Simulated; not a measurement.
# Pt2Tl3, a composed functional: a self-consistent calculation at fixed positions

Program: an electronic-structure code (development build), plane waves with its own PAW datasets. The cell is a crystal's, with a point defect. It was generated, and needn't be a real material.

## Input

Lengths are in Å, energies in eV and positions fractional. Keys for the starting density, mixing and convergence are left out.

```yaml
crystal:
  lattice:
    - [0.086151, -0.024377, 5.670963]
    - [3.456331, -3.41945, 2.903229]
    - [3.365596, 3.414866, -2.797618]
  atoms:
    - { symbol: Pt, position: [0.214642, 0.012466, 0.989595] }
    - { symbol: Pt, position: [0.752271, 0.010009, 0.993335] }
    - { symbol: Tl, position: [0.144733, 0.197038, 0.511158] }
    - { symbol: Tl, position: [0.361779, 0.4883, 0.191888] }
    - { symbol: Tl, position: [0.834228, 0.850234, 0.511186] }
kpoints:
  mp_grid: { grid: [4, 4, 4], shift: [0.0, 0.5, 0.0] }
magnetization:
  spin_polarized: false
scf:
  occupations: { method: gaussian, width: 0.2033 }
  lower_state_search: "off"
hamiltonian:
  pseudopotentials: { kind: paw }
  xc: { exchange: r2scan, correlation: pbe }
basis:
  ecutwfc: 500
```

## Result

- Free energy: -59439.6684 eV per cell, -11887.9337 eV per atom (its zero depends on the PAW datasets)
- Energy extrapolated to zero smearing: -59439.6508 eV per cell
- Valence electrons: 75
- k-points at the start of the run: 32
- Spin: not polarised

Electrons near each atom are the smooth valence density's integral over a sphere (radii in Å: Pt 1.40, Tl 1.40). The spheres may overlap, only waves up to 11 Å⁻¹ are summed, and the values aren't ionic charges.

| Atom | Electrons |
|---|---|
| Pt 1 | 16.93 |
| Pt 2 | 16.95 |
| Tl 3 | 11.27 |
| Tl 4 | 11.23 |
| Tl 5 | 11.30 |

Long-wave Fourier components of the smooth valence density, as its integral over the cell times exp(-iG·r), in electrons:

| h k l | d, Å | Re | Im |
|---|---|---|---|
| 0 1 0 | 4.821 | 28.5 | -4.14 |
| 0 0 1 | 4.816 | 13.3 | -6.23 |
| 1 1 0 | 4.427 | -0.24 | 8.38 |
| 1 1 -1 | 4.375 | 6.55 | 7.60 |
| 1 0 0 | 4.338 | 7.70 | -6.00 |
| 1 0 -1 | 4.295 | -2.86 | -9.29 |
| 0 1 1 | 3.410 | 13.9 | 8.23 |
| 0 1 -1 | 3.405 | 14.6 | -9.91 |
| 2 1 -1 | 2.834 | -0.73 | -1.81 |
| 1 2 0 | 2.722 | -13.3 | -2.44 |
| 1 1 1 | 2.711 | 14.2 | -2.32 |
| 1 2 -1 | 2.709 | 17.7 | -7.00 |
| 1 0 1 | 2.689 | -10.1 | 2.48 |
| 1 1 -2 | 2.676 | -10.0 | -1.77 |

This state isn't known to be the ground state.
